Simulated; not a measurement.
# Au2EuIn2, r2SCAN: a self-consistent calculation at fixed positions

Program: an electronic-structure code (development build), plane waves with its own PAW datasets. The cell is a known structure type with other elements put in, then strained and with its atoms displaced. It was generated, and needn't be a real material.

## Input

Lengths are in Å, energies in eV and positions fractional. Keys for the starting density, mixing and convergence are left out.

```yaml
crystal:
  lattice:
    - [0.039884, 4.659949, 0.003545]
    - [4.70011, 0.039884, 0.034049]
    - [2.330448, 2.345799, -5.13207]
  atoms:
    - { symbol: Au, position: [0.756537, 0.255318, 0.491317] }
    - { symbol: Au, position: [0.273728, 0.750071, 0.477593] }
    - { symbol: Eu, position: [0.016241, 0.012369, 0.010402] }
    - { symbol: In, position: [0.388213, 0.380878, 0.25051] }
    - { symbol: In, position: [0.576186, 0.597451, 0.822889] }
kpoints:
  mp_grid: { grid: [4, 4, 4], shift: [0.5, 0.0, 0.0] }
magnetization:
  spin_polarized: false
scf:
  occupations: { method: cold, width: 0.0181 }
hamiltonian:
  pseudopotentials: { kind: paw }
  xc: r2scan
basis:
  ecutwfc: 500
```

## Result

- Free energy: -46323.8952 eV per cell, -9264.7790 eV per atom (its zero depends on the PAW datasets)
- Energy extrapolated to zero smearing: -46323.8950 eV per cell
- Valence electrons: 81
- k-points at the start of the run: 32
- Spin: not polarised

Electrons near each atom are the smooth valence density's integral over a sphere (radii in Å: Au 1.40, Eu 1.40, In 1.40). The spheres may overlap, only waves up to 11 Å⁻¹ are summed, and the values aren't ionic charges.

| Atom | Electrons |
|---|---|
| Au 1 | 17.93 |
| Au 2 | 17.94 |
| Eu 3 | 14.63 |
| In 4 | 12.08 |
| In 5 | 11.83 |

Long-wave Fourier components of the smooth valence density, as its integral over the cell times exp(-iG·r), in electrons:

| h k l | d, Å | Re | Im |
|---|---|---|---|
| 0 0 1 | 5.150 | -13.7 | -5.11 |
| 0 1 0 | 4.300 | -3.27 | -1.98 |
| 0 1 1 | 4.252 | -1.15 | 0.85 |
| 1 0 0 | 4.247 | -5.34 | -2.89 |
| 1 0 1 | 4.243 | -1.61 | -0.39 |
| 1 1 1 | 3.337 | 0.93 | -3.02 |
| 1 -1 0 | 3.281 | 1.30 | 2.44 |
| 1 1 0 | 2.816 | 35.0 | -3.31 |
| 0 1 -1 | 2.792 | 14.2 | 1.74 |
| 1 1 2 | 2.786 | 32.4 | -1.51 |
| 1 -1 1 | 2.779 | 32.6 | -0.76 |
| 1 0 -1 | 2.766 | 15.5 | 0.90 |
| 1 0 2 | 2.762 | 15.8 | -4.35 |
| 1 -1 -1 | 2.755 | 34.2 | -2.23 |

A later search on this cell and these settings reached a state 1.5 meV per atom lower, so the state above isn't the ground state.
